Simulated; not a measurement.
# Ni4NdIn, PBE: a self-consistent calculation at fixed positions

Program: an electronic-structure code (development build), plane waves with its own PAW datasets. The cell is a known structure type with other elements put in, at an estimated volume. It was generated, and needn't be a real material.

## Input

Lengths are in Å, energies in eV and positions fractional. Keys for the starting density, mixing and convergence are left out.

```yaml
crystal:
  lattice:
    - [0.0, 3.785663, 3.785663]
    - [3.785663, 0.0, 3.785663]
    - [3.785663, 3.785663, 0.0]
  atoms:
    - { symbol: Ni, position: [0.625, 0.625, 0.625] }
    - { symbol: Ni, position: [0.125, 0.625, 0.625] }
    - { symbol: Ni, position: [0.625, 0.625, 0.125] }
    - { symbol: Ni, position: [0.625, 0.125, 0.625] }
    - { symbol: Nd, position: [0.0, 0.0, 0.0] }
    - { symbol: In, position: [0.25, 0.25, 0.25] }
kpoints:
  mp_grid: { grid: [4, 4, 4], shift: [0.0, 0.0, 0.0] }
magnetization:
  spin_polarized: false
scf:
  occupations: { method: fermi_dirac, width: 0.0482 }
  lower_state_search: "off"
hamiltonian:
  pseudopotentials: { kind: paw }
  xc: pbe
basis:
  ecutwfc: 420
```

## Result

- Free energy: -36286.9819 eV per cell, -6047.8303 eV per atom (its zero depends on the PAW datasets)
- Energy extrapolated to zero smearing: -36286.8589 eV per cell
- Valence electrons: 99
- k-points at the start of the run: 8
- Spin: not polarised

Electrons near each atom are the smooth valence density's integral over a sphere (radii in Å: Ni 1.38, Nd 1.40, In 1.40). The spheres may overlap, only waves up to 11 Å⁻¹ are summed, and the values aren't ionic charges.

| Atom | Electrons |
|---|---|
| Ni 1 | 17.38 |
| Ni 2 | 17.38 |
| Ni 3 | 17.38 |
| Ni 4 | 17.38 |
| Nd 5 | 11.65 |
| In 6 | 11.52 |

Long-wave Fourier components of the smooth valence density, as its integral over the cell times exp(-iG·r), in electrons:

| h k l | d, Å | Re | Im |
|---|---|---|---|
| 0 0 1 | 4.371 | -12.7 | 12.4 |
| 0 1 0 | 4.371 | -12.7 | 12.4 |
| 1 0 0 | 4.371 | -12.7 | 12.4 |
| 1 1 1 | 4.371 | -12.7 | -12.4 |
| 0 1 1 | 3.786 | -0.64 | 0.00 |
| 1 0 1 | 3.786 | -0.64 | 0.00 |
| 1 1 0 | 3.786 | -0.64 | 0.00 |
| 0 1 -1 | 2.677 | 12.3 | 0.00 |
| 1 0 -1 | 2.677 | 12.3 | 0.00 |
| 1 1 2 | 2.677 | 12.3 | 0.00 |
| 1 2 1 | 2.677 | 12.3 | 0.00 |
| 1 -1 0 | 2.677 | 12.3 | 0.00 |
| 2 1 1 | 2.677 | 12.3 | 0.00 |
| 0 1 2 | 2.283 | 20.6 | 22.0 |

This state isn't known to be the ground state.
